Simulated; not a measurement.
# Am2Cl2O2, r2SCAN +U: a self-consistent calculation at fixed positions

Program: an electronic-structure code (development build), plane waves with its own PAW datasets. The cell is a known structure type with other elements put in, at an estimated volume. It was generated, and needn't be a real material.

## Input

Lengths are in Å, energies in eV and positions fractional. Keys for the starting density, mixing and convergence are left out.

```yaml
crystal:
  lattice:
    - [3.9209, 0.0, 0.0]
    - [0.0, 3.9209, 0.0]
    - [0.0, 0.0, 7.52671]
  atoms:
    - { symbol: Am, position: [0.0, 0.5, 0.1789] }
    - { symbol: Am, position: [0.5, 0.0, 0.8211] }
    - { symbol: Cl, position: [0.0, 0.5, 0.6183] }
    - { symbol: Cl, position: [0.5, 0.0, 0.3817] }
    - { symbol: O, position: [0.0, 0.0, 0.0] }
    - { symbol: O, position: [0.5, 0.5, 0.0] }
kpoints:
  mp_grid: { grid: [5, 5, 3], shift: [0.0, 0.0, 0.5] }
magnetization:
  spin_polarized: false
scf:
  occupations: { method: fermi_dirac, width: 0.0172 }
hamiltonian:
  pseudopotentials: { kind: paw }
  xc: r2scan
  hubbard:
    projectors: all-electron-ortho-atomic
    sites: [{ species: Am, l: f, u_eff: 6.7 }]
basis:
  ecutwfc: 500
```

## Result

- Free energy: -34547.9757 eV per cell, -5757.9960 eV per atom (its zero depends on the PAW datasets)
- Energy extrapolated to zero smearing: -34547.9757 eV per cell
- Valence electrons: 60
- k-points at the start of the run: 38 (the crystal's symmetry wasn't imposed)
- Spin: not polarised

Electrons near each atom are the smooth valence density's integral over a sphere (radii in Å: Am 1.40, Cl 1.28, O 0.95). The spheres may overlap, only waves up to 11 Å⁻¹ are summed, and the values aren't ionic charges.

| Atom | Electrons |
|---|---|
| Am 1 | 14.19 |
| Am 2 | 14.19 |
| Cl 3 | 6.24 |
| Cl 4 | 6.24 |
| O 5 | 5.75 |
| O 6 | 5.75 |

Eigenvalues of the Hubbard occupation matrices (for one spin):

- Am 1 5f: 0.01 0.01 0.01 0.03 1.00 1.00 1.00
- Am 2 5f: 0.01 0.01 0.01 0.03 1.00 1.00 1.00

Long-wave Fourier components of the smooth valence density, as the integral over the cell of the density times exp(-iG·r), in electrons:

| h k l | d, Å | Re | Im |
|---|---|---|---|
| 0 0 1 | 7.527 | 15.2 | 0.00 |
| 0 0 2 | 3.763 | -2.10 | 0.00 |
| 0 1 1 | 3.477 | 0.00 | 12.1 |
| 0 1 -1 | 3.477 | 0.00 | -12.1 |
| 1 0 1 | 3.477 | 0.00 | -12.1 |
| 1 0 -1 | 3.477 | 0.00 | 12.1 |
| 1 1 0 | 2.772 | -13.3 | 0.01 |
| 1 -1 0 | 2.772 | -13.3 | -0.01 |
| 0 1 2 | 2.715 | 0.01 | 17.9 |
| 0 1 -2 | 2.715 | -0.01 | -17.9 |
| 1 0 2 | 2.715 | 0.00 | -17.9 |
| 1 0 -2 | 2.715 | 0.00 | 17.9 |
| 1 1 1 | 2.602 | 6.13 | 0.00 |
| 1 1 -1 | 2.602 | 6.13 | -0.01 |

This state isn't known to be the ground state.
